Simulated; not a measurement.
# Re8Dy4, PBE: a self-consistent calculation at fixed positions

Program: an electronic-structure code (development build), plane waves with its own PAW datasets. The cell is a known structure type with other elements put in, at an estimated volume. It was generated, and needn't be a real material.

## Input

Lengths are in Å, energies in eV and positions fractional. Keys for the starting density, mixing and convergence are left out.

```yaml
crystal:
  lattice:
    - [5.5962, 0.0, 0.0]
    - [-2.7981, 4.846456, 0.0]
    - [0.0, 0.0, 8.818162]
  atoms:
    - { symbol: Re, position: [0.0, 0.0, 0.0] }
    - { symbol: Re, position: [0.0, 0.0, 0.5] }
    - { symbol: Dy, position: [0.3333, 0.6667, 0.063] }
    - { symbol: Dy, position: [0.6666, 0.3333, 0.563] }
    - { symbol: Dy, position: [0.3333, 0.6667, 0.437] }
    - { symbol: Dy, position: [0.6667, 0.3334, 0.937] }
    - { symbol: Re, position: [0.833, 0.666, 0.25] }
    - { symbol: Re, position: [0.167, 0.833, 0.75] }
    - { symbol: Re, position: [0.334, 0.167, 0.25] }
    - { symbol: Re, position: [0.167, 0.334, 0.75] }
    - { symbol: Re, position: [0.833, 0.167, 0.25] }
    - { symbol: Re, position: [0.666, 0.833, 0.75] }
kpoints:
  mp_grid: { grid: [4, 4, 2], shift: [0.0, 0.0, 0.0] }
magnetization:
  spin_polarized: false
scf:
  occupations: { method: fermi_dirac }
  lower_state_search: "off"
hamiltonian:
  pseudopotentials: { kind: paw }
  xc: pbe
basis:
  ecutwfc: 420
```

## Result

- Free energy: -129352.2738 eV per cell, -10779.3562 eV per atom (its zero depends on the PAW datasets)
- Energy extrapolated to zero smearing: -129350.7438 eV per cell
- Valence electrons: 200
- k-points at the start of the run: 14
- Spin: not polarised

Electrons near each atom are the smooth valence density's integral over a sphere (radii in Å: Re 1.40, Dy 1.40). The spheres may overlap, only waves up to 11 Å⁻¹ are summed, and the values aren't ionic charges.

| Atom | Electrons |
|---|---|
| Re 1 | 13.63 |
| Re 2 | 13.63 |
| Dy 3 | 17.94 |
| Dy 4 | 17.94 |
| Dy 5 | 17.94 |
| Dy 6 | 17.94 |
| Re 7 | 13.58 |
| Re 8 | 13.58 |
| Re 9 | 13.58 |
| Re 10 | 13.58 |
| Re 11 | 13.58 |
| Re 12 | 13.58 |

Long-wave Fourier components of the smooth valence density, as its integral over the cell times exp(-iG·r), in electrons:

| h k l | d, Å | Re | Im |
|---|---|---|---|
| 1 0 0 | 4.846 | 2.35 | -0.01 |
| 0 1 0 | 4.846 | 2.35 | 0.01 |
| 1 -1 0 | 4.846 | 2.34 | -0.01 |
| 0 0 2 | 4.409 | -0.48 | 0.00 |
| 1 0 1 | 4.247 | -1.62 | 0.00 |
| 1 0 -1 | 4.247 | 1.64 | 0.01 |
| 0 1 1 | 4.247 | 1.62 | 0.00 |
| 0 1 -1 | 4.247 | -1.64 | 0.01 |
| 1 -1 1 | 4.247 | 1.63 | 0.01 |
| 1 -1 -1 | 4.247 | -1.63 | -0.01 |
| 1 0 2 | 3.261 | -9.71 | 0.00 |
| 1 0 -2 | 3.261 | -9.70 | -0.01 |
| 0 1 2 | 3.261 | -9.71 | 0.00 |
| 0 1 -2 | 3.261 | -9.70 | 0.01 |

This state isn't known to be the ground state.
